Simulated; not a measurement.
# Zr2Pd, PBE: a self-consistent calculation at fixed positions

Program: an electronic-structure code (development build), plane waves with its own PAW datasets. The cell matches entry 1522408 of the Crystallography Open Database, at 1.023 times its volume per atom.

## Input

Lengths are in Å, energies in eV and positions fractional. Keys for the starting density, mixing and convergence are left out.

```yaml
crystal:
  lattice:
    - [0.0, 3.33407, 0.0]
    - [3.33407, 0.0, 0.0]
    - [1.667035, 1.667035, -5.487823]
  atoms:
    - { symbol: Zr, position: [0.3446, 0.3446, 0.3108] }
    - { symbol: Zr, position: [0.6554, 0.6554, 0.6892] }
    - { symbol: Pd, position: [0.0, 0.0, 0.0] }
kpoints:
  mp_grid: { grid: [6, 6, 4], shift: [0.5, 0.5, 0.5] }
magnetization:
  spin_polarized: false
scf:
  occupations: { method: fermi_dirac }
  lower_state_search: "off"
hamiltonian:
  pseudopotentials: { kind: paw }
  xc: pbe
basis:
  ecutwfc: 420
```

## Result

- Free energy: -15342.0294 eV per cell, -5114.0098 eV per atom (its zero depends on the PAW datasets)
- Energy extrapolated to zero smearing: -15341.9927 eV per cell
- Valence electrons: 42
- k-points at the start of the run: 42
- Spin: not polarised

Electrons near each atom are the smooth valence density's integral over a sphere (radii in Å: Zr 1.40, Pd 1.40). The spheres may overlap, only waves up to 11 Å⁻¹ are summed, and the values aren't ionic charges.

| Atom | Electrons |
|---|---|
| Zr 1 | 10.02 |
| Zr 2 | 10.02 |
| Pd 3 | 17.37 |

Long-wave Fourier components of the smooth valence density, as its integral over the cell times exp(-iG·r), in electrons:

| h k l | d, Å | Re | Im |
|---|---|---|---|
| 0 0 1 | 5.488 | 8.56 | 0.00 |
| 0 1 0 | 3.190 | 5.16 | 0.00 |
| 0 1 1 | 3.190 | 5.16 | 0.00 |
| 1 0 0 | 3.190 | 5.16 | 0.00 |
| 1 0 1 | 3.190 | 5.16 | 0.00 |
| 0 0 2 | 2.744 | 3.25 | 0.00 |
| 0 1 2 | 2.464 | 18.5 | 0.00 |
| 0 1 -1 | 2.464 | 18.5 | 0.00 |
| 1 0 2 | 2.464 | 18.5 | 0.00 |
| 1 0 -1 | 2.464 | 18.5 | 0.00 |
| 1 1 1 | 2.357 | 17.6 | 0.00 |
| 1 -1 0 | 2.357 | 17.6 | 0.00 |
| 1 1 0 | 2.166 | 5.55 | 0.00 |
| 1 1 2 | 2.166 | 5.55 | 0.00 |

This state isn't known to be the ground state.
